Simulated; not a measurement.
# O4I2Bi2Cs2, PBEsol with spin-orbit coupling: a self-consistent calculation at fixed positions

Program: an electronic-structure code (development build), plane waves with its own PAW datasets. The cell is a known structure type with other elements put in, at an estimated volume. It was generated, and needn't be a real material.

## Input

Lengths are in Å, energies in eV and positions fractional. Keys for the starting density, mixing and convergence are left out.

```yaml
crystal:
  lattice:
    - [6.253242, 0.0, 0.0]
    - [3.126621, -7.24769, 0.0]
    - [0.0, 0.0, -6.017551]
  atoms:
    - { symbol: O, position: [0.251, 0.0, 0.0] }
    - { symbol: O, position: [0.749, 0.0, 0.5] }
    - { symbol: O, position: [0.749, 0.0, 0.0] }
    - { symbol: O, position: [0.251, 0.0, 0.5] }
    - { symbol: I, position: [0.748, 0.504, 0.75] }
    - { symbol: I, position: [0.252, 0.496, 0.25] }
    - { symbol: Bi, position: [0.0689, 0.8622, 0.75] }
    - { symbol: Bi, position: [0.9311, 0.1378, 0.25] }
    - { symbol: Cs, position: [0.3971, 0.2058, 0.75] }
    - { symbol: Cs, position: [0.6029, 0.7942, 0.25] }
kpoints:
  mp_grid: { grid: [3, 3, 3], shift: [0.0, 0.5, 0.0] }
magnetization:
  noncollinear: true
  spin_orbit: true
scf:
  occupations: { method: fermi_dirac }
hamiltonian:
  pseudopotentials: { kind: paw_fr }
  xc: pbesol
basis:
  ecutwfc: 420
```

## Result

- Free energy: -52856.6843 eV per cell, -5285.6684 eV per atom (its zero depends on the PAW datasets)
- Energy extrapolated to zero smearing: -52856.5127 eV per cell
- Valence electrons: 106
- k-points at the start of the run: 8
- Spin: spinor wavefunctions, with every site's spin moment under 0.01 μB

Electrons near each atom are the smooth valence density's integral over a sphere (radii in Å: O 0.95, I 1.40, Bi 1.40, Cs 1.40). The spheres may overlap, only waves up to 11 Å⁻¹ are summed, and the values aren't ionic charges.

| Atom | Electrons |
|---|---|
| O 1 | 5.46 |
| O 2 | 5.46 |
| O 3 | 5.46 |
| O 4 | 5.46 |
| I 5 | 15.01 |
| I 6 | 15.01 |
| Bi 7 | 12.60 |
| Bi 8 | 12.60 |
| Cs 9 | 6.73 |
| Cs 10 | 6.73 |

Long-wave Fourier components of the smooth valence density, as its integral over the cell times exp(-iG·r), in electrons:

| h k l | d, Å | Re | Im |
|---|---|---|---|
| 0 1 0 | 7.248 | 13.3 | 0.00 |
| 1 0 0 | 5.742 | 11.0 | 0.00 |
| 1 1 0 | 5.742 | 11.0 | 0.00 |
| 0 1 1 | 4.630 | -6.65 | 0.00 |
| 0 1 -1 | 4.630 | 6.65 | 0.00 |
| 1 0 1 | 4.154 | -10.8 | 0.00 |
| 1 0 -1 | 4.154 | 10.8 | 0.00 |
| 1 1 1 | 4.154 | 10.8 | 0.00 |
| 1 1 -1 | 4.154 | -10.8 | 0.00 |
| 1 2 0 | 3.823 | 9.21 | 0.00 |
| 1 -1 0 | 3.823 | 9.21 | 0.00 |
| 0 2 0 | 3.624 | 32.9 | 0.00 |
| 1 2 1 | 3.227 | -44.1 | 0.00 |
| 1 2 -1 | 3.227 | 44.1 | 0.00 |

This state isn't known to be the ground state.
